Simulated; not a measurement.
# P2Hg2O8, PBE: a self-consistent calculation at fixed positions

Program: an electronic-structure code (development build), plane waves with its own PAW datasets. The cell is a known structure type with other elements put in, at an estimated volume. It was generated, and needn't be a real material.

## Input

Lengths are in Å, energies in eV and positions fractional. Keys for the starting density, mixing and convergence are left out.

```yaml
crystal:
  lattice:
    - [2.623609, 3.895293, 0.0]
    - [2.623609, -3.895293, 0.0]
    - [0.0, 0.0, -6.877307]
  atoms:
    - { symbol: P, position: [0.358, 0.642, 0.75] }
    - { symbol: P, position: [0.642, 0.358, 0.25] }
    - { symbol: Hg, position: [0.0, 0.0, 0.0] }
    - { symbol: Hg, position: [0.0, 0.0, 0.5] }
    - { symbol: O, position: [0.706, 0.766, 0.75] }
    - { symbol: O, position: [0.294, 0.234, 0.25] }
    - { symbol: O, position: [0.766, 0.706, 0.25] }
    - { symbol: O, position: [0.234, 0.294, 0.75] }
    - { symbol: O, position: [0.246, 0.754, 0.93] }
    - { symbol: O, position: [0.754, 0.246, 0.43] }
    - { symbol: O, position: [0.754, 0.246, 0.07] }
    - { symbol: O, position: [0.246, 0.754, 0.57] }
kpoints:
  mp_grid: { grid: [4, 4, 3], shift: [0.5, 0.5, 0.5] }
magnetization:
  spin_polarized: false
scf:
  occupations: { method: cold, width: 0.1104 }
  lower_state_search: "off"
hamiltonian:
  pseudopotentials: { kind: paw }
  xc: pbe
basis:
  ecutwfc: 420
```

## Result

- Free energy: -33670.6843 eV per cell, -2805.8904 eV per atom (its zero depends on the PAW datasets)
- Energy extrapolated to zero smearing: -33670.6835 eV per cell
- Valence electrons: 98
- k-points at the start of the run: 12
- Spin: not polarised

Electrons near each atom are the smooth valence density's integral over a sphere (radii in Å: P 1.39, Hg 1.40, O 0.95). The spheres may overlap, only waves up to 11 Å⁻¹ are summed, and the values aren't ionic charges.

| Atom | Electrons |
|---|---|
| P 1 | 10.28 |
| P 2 | 10.28 |
| Hg 3 | 18.91 |
| Hg 4 | 18.91 |
| O 5 | 5.92 |
| O 6 | 5.92 |
| O 7 | 5.92 |
| O 8 | 5.92 |
| O 9 | 5.95 |
| O 10 | 5.95 |
| O 11 | 5.95 |
| O 12 | 5.95 |

Long-wave Fourier components of the smooth valence density, as its integral over the cell times exp(-iG·r), in electrons:

| h k l | d, Å | Re | Im |
|---|---|---|---|
| 0 1 0 | 4.352 | 26.3 | 0.00 |
| 1 0 0 | 4.352 | 26.3 | 0.00 |
| 1 -1 0 | 3.895 | 26.8 | 0.00 |
| 0 1 1 | 3.678 | -12.2 | 0.00 |
| 0 1 -1 | 3.678 | 12.2 | 0.00 |
| 1 0 1 | 3.678 | 12.2 | 0.00 |
| 1 0 -1 | 3.678 | -12.2 | 0.00 |
| 0 0 2 | 3.439 | 16.3 | 0.00 |
| 1 -1 1 | 3.389 | -10.4 | 0.00 |
| 1 -1 -1 | 3.389 | 10.4 | 0.00 |
| 0 1 2 | 2.698 | 25.9 | 0.00 |
| 0 1 -2 | 2.698 | 25.9 | 0.00 |
| 1 0 2 | 2.698 | 25.9 | 0.00 |
| 1 0 -2 | 2.698 | 25.9 | 0.00 |

This state isn't known to be the ground state.
